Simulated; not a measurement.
# PrO2, PBE +U: a self-consistent calculation at fixed positions

Program: an electronic-structure code (development build), plane waves with its own PAW datasets. The cell is a known structure type with other elements put in, at an estimated volume. It was generated, and needn't be a real material.

## Input

Lengths are in Å, energies in eV and positions fractional. Keys for the starting density, mixing and convergence are left out.

```yaml
crystal:
  lattice:
    - [0.0, 2.73857413, 2.73857413]
    - [2.73857413, 0.0, 2.73857413]
    - [2.73857413, 2.73857413, 0.0]
  atoms:
    - { symbol: Pr, position: [0.0, 0.0, 0.0], spin: 1.66 }
    - { symbol: O, position: [0.25, 0.25, 0.25] }
    - { symbol: O, position: [0.75, 0.75, 0.75] }
kpoints:
  mp_grid: { grid: [6, 6, 6], shift: [0.0, 0.0, 0.0] }
magnetization:
  spin_polarized: true
scf:
  occupations: { method: fermi_dirac }
hamiltonian:
  pseudopotentials: { kind: paw }
  xc: pbe
  hubbard:
    projectors: all-electron-ortho-atomic
    sites: [{ species: Pr, l: f, u_eff: 4.25 }]
basis:
  ecutwfc: 420
```

## Result

- Free energy: -8072.2478 eV per cell, -2690.7493 eV per atom (its zero depends on the PAW datasets)
- Valence electrons: 25
- Spin: collinear
- Total spin moment of the cell: about 1.0 μB

Electrons near each atom are the smooth valence density's integral over a sphere (radii in Å: Pr 1.40, O 0.95). The spheres may overlap, only waves up to 11 Å⁻¹ are summed, and the values aren't ionic charges. The spin moments are the program's own, from other spheres that don't overlap.

| Atom | Electrons | Spin moment, μB |
|---|---|---|
| Pr 1 | 10.38 | 1.09 |
| O 2 | 5.67 | -0.07 |
| O 3 | 5.67 | -0.07 |

Eigenvalues of the Hubbard occupation matrices (spin up; spin down):

- Pr 1 4f: 0.04 0.04 0.07 0.07 0.08 0.18 1.00; 0.02 0.03 0.03 0.04 0.04 0.05 0.13

Long-wave Fourier components of the smooth valence density, as its integral over the cell times exp(-iG·r), in electrons:

| h k l | d, Å | Re | Im |
|---|---|---|---|
| 0 0 1 | 3.162 | 5.92 | 0.00 |
| 0 1 0 | 3.162 | 5.92 | 0.00 |
| 1 0 0 | 3.162 | 5.92 | 0.00 |
| 1 1 1 | 3.162 | 5.92 | 0.00 |
| 0 1 1 | 2.739 | -3.80 | 0.00 |
| 1 0 1 | 2.739 | -3.78 | 0.00 |
| 1 1 0 | 2.739 | -3.78 | 0.00 |
| 0 1 -1 | 1.937 | 7.78 | 0.00 |
| 1 0 -1 | 1.937 | 7.82 | 0.00 |
| 1 1 2 | 1.937 | 7.82 | 0.00 |
| 1 2 1 | 1.937 | 7.82 | 0.00 |
| 1 -1 0 | 1.937 | 7.82 | 0.00 |
| 2 1 1 | 1.937 | 7.78 | 0.00 |
| 0 1 2 | 1.651 | 0.94 | 0.00 |

This state isn't known to be the ground state. An open f shell has many self-consistent states, and a run often ends in a higher one.
